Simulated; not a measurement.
# F6Cs2Cu, a composed functional: a self-consistent calculation at fixed positions

Program: an electronic-structure code (development build), plane waves with its own PAW datasets. The cell matches entry 1540258 of the Crystallography Open Database, at 0.992 times its volume per atom.

## Input

Lengths are in Å, energies in eV and positions fractional. Keys for the starting density, mixing and convergence are left out.

```yaml
crystal:
  lattice:
    - [-3.128975, 3.128975, 4.422029]
    - [3.128975, -3.128975, 4.422029]
    - [3.128975, 3.128975, -4.422029]
  atoms:
    - { symbol: F, position: [0.199, 0.199, 0.0] }
    - { symbol: F, position: [0.801, 0.801, 0.0] }
    - { symbol: F, position: [0.197, 0.197, 0.394] }
    - { symbol: F, position: [0.197, 0.803, 0.0] }
    - { symbol: F, position: [0.803, 0.803, 0.606] }
    - { symbol: F, position: [0.803, 0.197, 0.0] }
    - { symbol: Cs, position: [0.75, 0.25, 0.5] }
    - { symbol: Cs, position: [0.25, 0.75, 0.5] }
    - { symbol: Cu, position: [0.0, 0.0, 0.0] }
kpoints:
  mp_grid: { grid: [4, 4, 4], shift: [0.0, 0.0, 0.0] }
magnetization:
  spin_polarized: false
scf:
  occupations: { method: fermi_dirac }
  lower_state_search: "off"
hamiltonian:
  pseudopotentials: { kind: paw }
  xc:
    exchange: { pbe: { weight: 1.0, kappa: 0.823, mu: 0.1304 } }
    correlation: { pbe: { weight: 1.0, beta: 0.0473 } }
basis:
  ecutwfc: 420
```

## Result

- Free energy: -22583.6801 eV per cell, -2509.2978 eV per atom (its zero depends on the PAW datasets)
- Energy extrapolated to zero smearing: -22583.5717 eV per cell
- Valence electrons: 79
- k-points at the start of the run: 13
- Spin: not polarised

Electrons near each atom are the smooth valence density's integral over a sphere (radii in Å: F 0.96, Cs 1.40, Cu 1.40). The spheres may overlap, only waves up to 11 Å⁻¹ are summed, and the values aren't ionic charges.

| Atom | Electrons |
|---|---|
| F 1 | 6.69 |
| F 2 | 6.69 |
| F 3 | 6.70 |
| F 4 | 6.70 |
| F 5 | 6.70 |
| F 6 | 6.70 |
| Cs 7 | 6.68 |
| Cs 8 | 6.68 |
| Cu 9 | 21.73 |

Long-wave Fourier components of the smooth valence density, as its integral over the cell times exp(-iG·r), in electrons:

| h k l | d, Å | Re | Im |
|---|---|---|---|
| 0 1 0 | 5.108 | 29.4 | 0.00 |
| 0 1 -1 | 5.108 | 29.4 | 0.00 |
| 1 0 0 | 5.108 | 29.4 | 0.00 |
| 1 0 -1 | 5.108 | 29.4 | 0.00 |
| 0 0 1 | 4.425 | 21.0 | 0.00 |
| 1 -1 0 | 4.425 | 21.0 | 0.00 |
| 1 1 -1 | 4.422 | 20.8 | 0.00 |
| 1 -1 1 | 3.129 | 14.5 | 0.00 |
| 1 -1 -1 | 3.129 | 14.5 | 0.00 |
| 0 2 -1 | 3.128 | 14.3 | 0.00 |
| 1 1 0 | 3.128 | 14.3 | 0.00 |
| 1 1 -2 | 3.128 | 14.3 | 0.00 |
| 2 0 -1 | 3.128 | 14.3 | 0.00 |
| 0 1 1 | 2.668 | 11.3 | 0.00 |

This state isn't known to be the ground state.
